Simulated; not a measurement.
# Au2Na4, PBE: a self-consistent calculation at fixed positions

Program: an electronic-structure code (development build), plane waves with its own PAW datasets. The cell is disordered. It was generated, and needn't be a real material.

## Input

Lengths are in Å, energies in eV and positions fractional. Keys for the starting density, mixing and convergence are left out.

```yaml
crystal:
  lattice:
    - [6.008571, 0.241686, -0.873061]
    - [-0.597732, 5.322152, -0.832363]
    - [-0.532373, -0.209339, 5.13802]
  atoms:
    - { symbol: Au, position: [0.954187, 0.278484, 0.283582] }
    - { symbol: Au, position: [0.485909, 0.266431, 0.243677] }
    - { symbol: Na, position: [0.770657, 0.075129, 0.684097] }
    - { symbol: Na, position: [0.250082, 0.903861, 0.47105] }
    - { symbol: Na, position: [0.931692, 0.630913, 0.921167] }
    - { symbol: Na, position: [0.375717, 0.467464, 0.758822] }
kpoints:
  mp_grid: { grid: [3, 4, 4], shift: [0.0, 0.5, 0.0] }
magnetization:
  spin_polarized: false
scf:
  occupations: { method: fermi_dirac }
  lower_state_search: "off"
hamiltonian:
  pseudopotentials: { kind: paw }
  xc: pbe
basis:
  ecutwfc: 420
```

## Result

- Free energy: -32244.4907 eV per cell, -5374.0818 eV per atom (its zero depends on the PAW datasets)
- Energy extrapolated to zero smearing: -32244.4421 eV per cell
- Valence electrons: 74
- k-points at the start of the run: 24
- Spin: not polarised

Electrons near each atom are the smooth valence density's integral over a sphere (radii in Å: Au 1.40, Na 1.40). The spheres may overlap, only waves up to 11 Å⁻¹ are summed, and the values aren't ionic charges.

| Atom | Electrons |
|---|---|
| Au 1 | 17.75 |
| Au 2 | 17.73 |
| Na 3 | 8.33 |
| Na 4 | 8.30 |
| Na 5 | 8.27 |
| Na 6 | 8.33 |

Long-wave Fourier components of the smooth valence density, as its integral over the cell times exp(-iG·r), in electrons:

| h k l | d, Å | Re | Im |
|---|---|---|---|
| 1 0 0 | 5.862 | 2.01 | 0.87 |
| 0 1 0 | 5.305 | -4.12 | -27.1 |
| 0 0 1 | 4.910 | -6.20 | -14.2 |
| 1 0 -1 | 4.362 | 3.23 | 6.21 |
| 1 -1 0 | 4.138 | -6.56 | -3.40 |
| 0 1 -1 | 4.025 | 12.6 | 4.99 |
| 1 1 0 | 3.756 | 7.14 | 8.82 |
| 1 1 -1 | 3.557 | 1.82 | 7.21 |
| 1 0 1 | 3.359 | 0.21 | 5.17 |
| 0 1 1 | 3.292 | -34.1 | 3.01 |
| 1 -1 -1 | 3.209 | 13.2 | -11.7 |
| 1 -1 1 | 3.122 | -4.39 | 1.01 |
| 2 0 0 | 2.931 | 12.4 | 21.5 |
| 2 0 -1 | 2.865 | 13.6 | 25.6 |

This state isn't known to be the ground state.
